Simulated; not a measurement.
# SnVFe2, BLYP: a self-consistent calculation at fixed positions

Program: an electronic-structure code (development build), plane waves with its own PAW datasets. The cell is strained, with displaced atoms. It was generated, and needn't be a real material.

## Input

Lengths are in Å, energies in eV and positions fractional. Keys for the starting density, mixing and convergence are left out.

```yaml
crystal:
  lattice:
    - [-0.074825, 2.945892, 2.915682]
    - [2.970239, -0.096603, 2.93746]
    - [2.865431, 2.862861, 0.008205]
  atoms:
    - { symbol: Sn, position: [0.091394, 0.96213, 0.998117] }
    - { symbol: V, position: [0.445977, 0.517039, 0.550509] }
    - { symbol: Fe, position: [0.202317, 0.235892, 0.345372] }
    - { symbol: Fe, position: [0.70322, 0.746291, 0.738791] }
kpoints:
  mp_grid: { grid: [5, 5, 5], shift: [0.0, 0.0, 0.0] }
magnetization:
  spin_polarized: false
scf:
  occupations: { method: fermi_dirac, width: 0.0108 }
  lower_state_search: "off"
hamiltonian:
  pseudopotentials: { kind: paw }
  xc: blyp
basis:
  ecutwfc: 420
```

## Result

- Free energy: -17932.4075 eV per cell, -4483.1019 eV per atom (its zero depends on the PAW datasets)
- Energy extrapolated to zero smearing: -17932.4066 eV per cell
- Valence electrons: 59
- k-points at the start of the run: 63
- Spin: not polarised

Electrons near each atom are the smooth valence density's integral over a sphere (radii in Å: Sn 1.40, V 1.40, Fe 1.40). The spheres may overlap, only waves up to 11 Å⁻¹ are summed, and the values aren't ionic charges.

| Atom | Electrons |
|---|---|
| Sn 1 | 13.21 |
| V 2 | 12.66 |
| Fe 3 | 16.41 |
| Fe 4 | 16.49 |

Long-wave Fourier components of the smooth valence density, as the integral over the cell of the density times exp(-iG·r), in electrons:

| h k l | d, Å | Re | Im |
|---|---|---|---|
| 0 1 0 | 3.483 | 0.59 | 3.22 |
| 1 0 0 | 3.449 | -0.94 | -8.04 |
| 1 1 1 | 3.335 | 6.72 | -1.43 |
| 0 0 1 | 3.323 | -7.45 | 5.04 |
| 0 1 1 | 2.951 | -6.00 | 3.11 |
| 1 0 1 | 2.949 | -6.50 | -4.84 |
| 1 1 0 | 2.922 | -5.78 | -8.67 |
| 1 -1 0 | 2.152 | 27.1 | 2.86 |
| 1 2 1 | 2.087 | 28.1 | 0.83 |
| 0 1 -1 | 2.080 | 26.7 | 7.62 |
| 2 1 1 | 2.071 | 24.5 | 3.49 |
| 1 0 -1 | 2.066 | 23.0 | 9.37 |
| 1 1 2 | 2.025 | 23.8 | -6.26 |
| 0 2 1 | 1.814 | 3.71 | 4.05 |

This state isn't known to be the ground state. Spin polarisation was switched off, and a magnetic state may lie much lower.
